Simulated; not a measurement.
# Mo4As8, PBE: a self-consistent calculation at fixed positions

Program: an electronic-structure code (development build), plane waves with its own PAW datasets. The cell is a crystal's, with a point defect. It was generated, and needn't be a real material.

## Input

Lengths are in Å, energies in eV and positions fractional. Keys for the starting density, mixing and convergence are left out.

```yaml
crystal:
  lattice:
    - [-0.05502, 6.896149, -0.084243]
    - [4.586322, -1.76183, 0.153754]
    - [-0.940188, -1.631911, -6.920401]
  atoms:
    - { symbol: Mo, position: [0.783672, 0.403456, 0.69447] }
    - { symbol: Mo, position: [0.242401, 0.352962, 0.62238] }
    - { symbol: As, position: [0.736833, 0.571102, 0.26604] }
    - { symbol: Mo, position: [0.243842, 0.587474, 0.323861] }
    - { symbol: As, position: [0.094355, 0.334421, 0.017235] }
    - { symbol: As, position: [0.532332, 0.237401, 0.907895] }
    - { symbol: As, position: [0.445191, 0.738068, 0.017838] }
    - { symbol: As, position: [0.98068, 0.681738, 0.039151] }
    - { symbol: As, position: [0.059241, 0.837139, 0.574307] }
    - { symbol: Mo, position: [0.568856, 0.789065, 0.628021] }
    - { symbol: As, position: [0.388747, 0.176144, 0.435201] }
    - { symbol: As, position: [0.944689, 0.221688, 0.401722] }
kpoints:
  mp_grid: { grid: [3, 4, 3], shift: [0.5, 0.0, 0.0] }
magnetization:
  spin_polarized: false
scf:
  occupations: { method: fermi_dirac }
  lower_state_search: "off"
hamiltonian:
  pseudopotentials: { kind: paw }
  xc: pbe
basis:
  ecutwfc: 420
```

## Result

- Free energy: -58664.4131 eV per cell, -4888.7011 eV per atom (its zero depends on the PAW datasets)
- Energy extrapolated to zero smearing: -58664.2905 eV per cell
- Valence electrons: 176
- k-points at the start of the run: 19
- Spin: not polarised

Electrons near each atom are the smooth valence density's integral over a sphere (radii in Å: Mo 1.40, As 1.40). The spheres may overlap, only waves up to 11 Å⁻¹ are summed, and the values aren't ionic charges.

| Atom | Electrons |
|---|---|
| Mo 1 | 12.73 |
| Mo 2 | 13.70 |
| As 3 | 13.97 |
| Mo 4 | 13.23 |
| As 5 | 14.61 |
| As 6 | 14.13 |
| As 7 | 14.04 |
| As 8 | 14.50 |
| As 9 | 14.35 |
| Mo 10 | 12.67 |
| As 11 | 14.63 |
| As 12 | 14.72 |

Long-wave Fourier components of the smooth valence density, as its integral over the cell times exp(-iG·r), in electrons:

| h k l | d, Å | Re | Im |
|---|---|---|---|
| 0 0 1 | 6.909 | -12.6 | -1.63 |
| 1 0 0 | 6.198 | 5.09 | -10.5 |
| 1 0 -1 | 5.355 | -0.94 | 17.1 |
| 1 -1 0 | 4.605 | -3.97 | -3.22 |
| 0 1 0 | 4.512 | -29.7 | -5.50 |
| 1 0 1 | 4.114 | -8.38 | -5.79 |
| 0 1 -1 | 4.099 | -19.9 | 0.57 |
| 1 -1 -1 | 3.876 | -19.1 | 3.06 |
| 1 -1 1 | 3.789 | -7.77 | 1.52 |
| 0 1 1 | 3.522 | -5.26 | 19.2 |
| 0 0 2 | 3.455 | 30.2 | -4.54 |
| 1 0 -2 | 3.418 | 7.22 | -13.3 |
| 2 -1 0 | 3.207 | 20.1 | -5.29 |
| 2 0 -1 | 3.149 | 10.9 | -16.5 |

This state isn't known to be the ground state.
